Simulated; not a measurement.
# O8S2Cd2, PBE: a self-consistent calculation at fixed positions

Program: an electronic-structure code (development build), plane waves with its own PAW datasets. The cell is a slab in vacuum. It was generated, and needn't be a real material.

## Input

Lengths are in Å, energies in eV and positions fractional. Keys for the starting density, mixing and convergence are left out.

```yaml
crystal:
  lattice:
    - [4.77081, 0.0, 0.0]
    - [0.013251, 6.464096, 0.0]
    - [0.0, 0.0, 13.313783]
  atoms:
    - { symbol: O, position: [0.673062, 0.010896, 0.127732] }
    - { symbol: O, position: [0.186767, 0.494759, 0.227013] }
    - { symbol: S, position: [0.717098, 0.988731, 0.235386] }
    - { symbol: S, position: [0.221439, 0.487817, 0.121588] }
    - { symbol: O, position: [0.034361, 0.994994, 0.240632] }
    - { symbol: O, position: [0.532107, 0.511726, 0.100585] }
    - { symbol: Cd, position: [0.249473, 0.000299, 0.048104] }
    - { symbol: Cd, position: [0.734618, 0.496672, 0.294635] }
    - { symbol: O, position: [0.57608, 0.175227, 0.283602] }
    - { symbol: O, position: [0.590881, 0.817199, 0.278194] }
    - { symbol: O, position: [0.10166, 0.685308, 0.067579] }
    - { symbol: O, position: [0.093674, 0.30888, 0.061395] }
kpoints:
  mp_grid: { grid: [4, 3, 1], shift: [0.0, 0.5, 0.0] }
magnetization:
  spin_polarized: false
scf:
  occupations: { method: fermi_dirac }
  lower_state_search: "off"
hamiltonian:
  pseudopotentials: { kind: paw }
  xc: pbe
basis:
  ecutwfc: 420
```

## Result

- Free energy: -22844.9830 eV per cell, -1903.7486 eV per atom (its zero depends on the PAW datasets)
- Energy extrapolated to zero smearing: -22844.9822 eV per cell
- Valence electrons: 100
- k-points at the start of the run: 7
- Spin: not polarised

Electrons near each atom are the smooth valence density's integral over a sphere (radii in Å: O 0.95, S 1.32, Cd 1.40). The spheres may overlap, only waves up to 11 Å⁻¹ are summed, and the values aren't ionic charges.

| Atom | Electrons |
|---|---|
| O 1 | 5.97 |
| O 2 | 6.00 |
| S 3 | 10.41 |
| S 4 | 9.63 |
| O 5 | 5.85 |
| O 6 | 5.84 |
| Cd 7 | 18.54 |
| Cd 8 | 18.47 |
| O 9 | 5.86 |
| O 10 | 6.07 |
| O 11 | 5.81 |
| O 12 | 5.84 |

Long-wave Fourier components of the smooth valence density, as its integral over the cell times exp(-iG·r), in electrons:

| h k l | d, Å | Re | Im |
|---|---|---|---|
| 0 0 1 | 13.314 | 36.7 | -70.1 |
| 0 0 2 | 6.657 | -17.3 | -23.9 |
| 0 1 0 | 6.464 | 0.68 | -0.39 |
| 0 1 1 | 5.815 | 12.4 | 6.09 |
| 0 1 -1 | 5.815 | 12.5 | -6.14 |
| 1 0 0 | 4.771 | -2.60 | -1.17 |
| 0 1 2 | 4.638 | 14.7 | -9.94 |
| 0 1 -2 | 4.638 | 13.8 | 9.19 |
| 1 0 1 | 4.491 | 17.9 | -20.3 |
| 1 0 -1 | 4.491 | -7.21 | -30.4 |
| 0 0 3 | 4.438 | 19.5 | -0.90 |
| 1 0 2 | 3.878 | -13.9 | -36.3 |
| 1 0 -2 | 3.878 | 28.9 | -27.1 |
| 1 1 0 | 3.842 | -1.14 | -13.1 |

This state isn't known to be the ground state.
